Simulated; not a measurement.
# DyB2Pd, PBE: a self-consistent calculation at fixed positions

Program: an electronic-structure code (development build), plane waves with its own PAW datasets. The cell is a known structure type with other elements put in, then strained and with its atoms displaced. It was generated, and needn't be a real material.

## Input

Lengths are in Å, energies in eV and positions fractional. Keys for the starting density, mixing and convergence are left out.

```yaml
crystal:
  lattice:
    - [-3.700621, 0.014185, -0.073962]
    - [0.071621, -2.144884, 2.929704]
    - [0.05369, 2.394199, 3.115717]
  atoms:
    - { symbol: Dy, position: [0.968217, 0.991981, 0.017247] }
    - { symbol: B, position: [0.484705, 0.19168, 0.446447] }
    - { symbol: B, position: [0.499752, 0.445799, 0.148886] }
    - { symbol: Pd, position: [0.53277, 0.612048, 0.596526] }
kpoints:
  mp_grid: { grid: [5, 5, 5], shift: [0.0, 0.0, 0.5] }
magnetization:
  spin_polarized: false
scf:
  occupations: { method: fermi_dirac, width: 0.0242 }
  lower_state_search: "off"
hamiltonian:
  pseudopotentials: { kind: paw }
  xc: pbe
basis:
  ecutwfc: 420
```

## Result

- Free energy: -17883.5004 eV per cell, -4470.8751 eV per atom (its zero depends on the PAW datasets)
- Energy extrapolated to zero smearing: -17883.4662 eV per cell
- Valence electrons: 44
- k-points at the start of the run: 63
- Spin: not polarised

Electrons near each atom are the smooth valence density's integral over a sphere (radii in Å: Dy 1.40, B 1.15, Pd 1.40). The spheres may overlap, only waves up to 11 Å⁻¹ are summed, and the values aren't ionic charges.

| Atom | Electrons |
|---|---|
| Dy 1 | 18.06 |
| B 2 | 4.18 |
| B 3 | 3.83 |
| Pd 4 | 18.22 |

Long-wave Fourier components of the smooth valence density, as its integral over the cell times exp(-iG·r), in electrons:

| h k l | d, Å | Re | Im |
|---|---|---|---|
| 0 0 1 | 3.772 | 2.80 | 3.88 |
| 1 0 0 | 3.698 | -2.75 | 5.44 |
| 0 1 0 | 3.485 | 3.09 | 6.74 |
| 0 1 1 | 3.013 | 13.5 | -10.0 |
| 1 0 -1 | 2.664 | 21.0 | 6.26 |
| 1 0 1 | 2.618 | 18.7 | -4.90 |
| 1 -1 0 | 2.577 | 20.7 | 4.95 |
| 1 1 0 | 2.497 | 17.1 | -3.63 |
| 1 -1 -1 | 2.385 | 7.32 | -4.29 |
| 1 1 1 | 2.290 | 10.8 | 9.14 |
| 0 1 -1 | 2.264 | 18.5 | 0.77 |
| 1 -1 1 | 1.940 | 1.35 | 1.07 |
| 1 1 -1 | 1.922 | 1.15 | 4.85 |
| 0 1 2 | 1.895 | 10.6 | 5.32 |

This state isn't known to be the ground state.
